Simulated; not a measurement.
# F6Cs2Ni, a composed functional: a self-consistent calculation at fixed positions

Program: an electronic-structure code (development build), plane waves with its own PAW datasets. The cell is a known structure type with other elements put in, then strained and with its atoms displaced. It was generated, and needn't be a real material.

## Input

Lengths are in Å, energies in eV and positions fractional. Keys for the starting density, mixing and convergence are left out.

```yaml
crystal:
  lattice:
    - [-3.218343, 3.168255, 4.439444]
    - [3.166876, -3.203179, 4.427738]
    - [3.225123, 3.209958, -4.464156]
  atoms:
    - { symbol: F, position: [0.209115, 0.200155, 0.008265] }
    - { symbol: F, position: [0.79883, 0.800625, 0.000416] }
    - { symbol: F, position: [0.191168, 0.194677, 0.388629] }
    - { symbol: F, position: [0.19189, 0.795945, 0.990863] }
    - { symbol: F, position: [0.809376, 0.797083, 0.591909] }
    - { symbol: F, position: [0.809804, 0.192064, 0.998697] }
    - { symbol: Cs, position: [0.739332, 0.237147, 0.495381] }
    - { symbol: Cs, position: [0.246718, 0.758022, 0.501239] }
    - { symbol: Ni, position: [0.003108, 0.99806, 0.005155] }
kpoints:
  mp_grid: { grid: [4, 4, 4], shift: [0.0, 0.0, 0.5] }
magnetization:
  spin_polarized: false
scf:
  occupations: { method: fermi_dirac, width: 0.0199 }
  lower_state_search: "off"
hamiltonian:
  pseudopotentials: { kind: paw }
  xc: { exchange: { rpbe: 0.89, slater: 0.11 }, correlation: pbe }
basis:
  ecutwfc: 420
```

## Result

- Free energy: -21990.3711 eV per cell, -2443.3746 eV per atom (its zero depends on the PAW datasets)
- Energy extrapolated to zero smearing: -21990.3711 eV per cell
- Valence electrons: 78
- k-points at the start of the run: 32
- Spin: not polarised

Electrons near each atom are the smooth valence density's integral over a sphere (radii in Å: F 0.96, Cs 1.40, Ni 1.38). The spheres may overlap, only waves up to 11 Å⁻¹ are summed, and the values aren't ionic charges.

| Atom | Electrons |
|---|---|
| F 1 | 6.68 |
| F 2 | 6.70 |
| F 3 | 6.71 |
| F 4 | 6.70 |
| F 5 | 6.65 |
| F 6 | 6.71 |
| Cs 7 | 6.70 |
| Cs 8 | 6.70 |
| Ni 9 | 19.96 |

Long-wave Fourier components of the smooth valence density, as the integral over the cell of the density times exp(-iG·r), in electrons:

| h k l | d, Å | Re | Im |
|---|---|---|---|
| 1 0 -1 | 5.213 | 27.7 | -0.22 |
| 0 1 -1 | 5.197 | 28.2 | 0.65 |
| 1 0 0 | 5.159 | 28.6 | -0.43 |
| 0 1 0 | 5.157 | 28.9 | 0.48 |
| 0 0 1 | 4.519 | 19.8 | -1.16 |
| 1 -1 0 | 4.510 | 20.3 | -1.01 |
| 1 1 -1 | 4.433 | 19.7 | -0.59 |
| 1 -1 -1 | 3.196 | 13.5 | 1.69 |
| 1 -1 1 | 3.189 | 14.4 | -1.37 |
| 1 1 -2 | 3.187 | 13.2 | 1.34 |
| 2 0 -1 | 3.166 | 13.5 | 0.28 |
| 0 2 -1 | 3.158 | 13.7 | 0.22 |
| 1 1 0 | 3.143 | 13.4 | 0.69 |
| 1 0 -2 | 2.733 | 11.2 | 1.46 |

This state isn't known to be the ground state. Spin polarisation was switched off, and a magnetic state may lie much lower.
